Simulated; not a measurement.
# Sr3Si2PbAl, PBE with spin-orbit coupling: a self-consistent calculation at fixed positions

Program: an electronic-structure code (development build), plane waves with its own PAW datasets. The cell is a crystal's, with a point defect. It was generated, and needn't be a real material.

## Input

Lengths are in Å, energies in eV and positions fractional. Keys for the starting density, mixing and convergence are left out.

```yaml
crystal:
  lattice:
    - [-0.003979, 0.002684, 5.225266]
    - [4.30622, 0.020644, -0.003293]
    - [2.20315, 10.093284, -2.60911]
  atoms:
    - { symbol: Sr, position: [0.997408, 0.513249, 0.998392] }
    - { symbol: Si, position: [0.371685, 0.64294, 0.735021] }
    - { symbol: Si, position: [0.659335, 0.366447, 0.269385] }
    - { symbol: Pb, position: [0.433882, 0.091857, 0.873736] }
    - { symbol: Al, position: [0.602301, 0.946855, 0.125928] }
    - { symbol: Sr, position: [0.166547, 0.817507, 0.379876] }
    - { symbol: Sr, position: [0.810405, 0.20071, 0.626411] }
kpoints:
  mp_grid: { grid: [4, 4, 2], shift: [0.5, 0.5, 0.0] }
magnetization:
  noncollinear: true
  spin_orbit: true
scf:
  occupations: { method: cold, width: 0.0747 }
hamiltonian:
  pseudopotentials: { kind: paw_fr }
  xc: pbe
basis:
  ecutwfc: 420
```

## Result

- Free energy: -24390.1172 eV per cell, -3484.3025 eV per atom (its zero depends on the PAW datasets)
- Energy extrapolated to zero smearing: -24390.1164 eV per cell
- Valence electrons: 55
- k-points at the start of the run: 16
- Spin: spinor wavefunctions, with every site's spin moment under 0.01 μB

Electrons near each atom are the smooth valence density's integral over a sphere (radii in Å: Sr 1.40, Si 1.40, Pb 1.40, Al 1.40). The spheres may overlap, only waves up to 11 Å⁻¹ are summed, and the values aren't ionic charges.

| Atom | Electrons |
|---|---|
| Sr 1 | 8.00 |
| Si 2 | 3.19 |
| Si 3 | 3.06 |
| Pb 4 | 12.35 |
| Al 5 | 2.06 |
| Sr 6 | 7.97 |
| Sr 7 | 7.98 |

Long-wave Fourier components of the smooth valence density, as its integral over the cell times exp(-iG·r), in electrons:

| h k l | d, Å | Re | Im |
|---|---|---|---|
| 0 0 1 | 10.084 | 6.39 | 7.80 |
| 1 0 0 | 5.059 | -1.21 | -2.46 |
| 1 0 -1 | 5.057 | -3.96 | 4.57 |
| 0 0 2 | 5.042 | 2.00 | 9.47 |
| 0 1 1 | 4.219 | 6.60 | 1.74 |
| 0 1 0 | 4.203 | 5.03 | -4.63 |
| 1 0 1 | 4.128 | -5.50 | -8.77 |
| 1 0 -2 | 4.123 | -6.07 | 6.50 |
| 0 1 2 | 3.642 | -7.91 | 7.90 |
| 0 1 -1 | 3.610 | -10.5 | -7.08 |
| 0 0 3 | 3.361 | 6.84 | 5.00 |
| 1 -1 -1 | 3.326 | -0.98 | -0.60 |
| 1 1 0 | 3.321 | -0.94 | 1.69 |
| 1 0 2 | 3.195 | 18.6 | -6.46 |

This state isn't known to be the ground state.
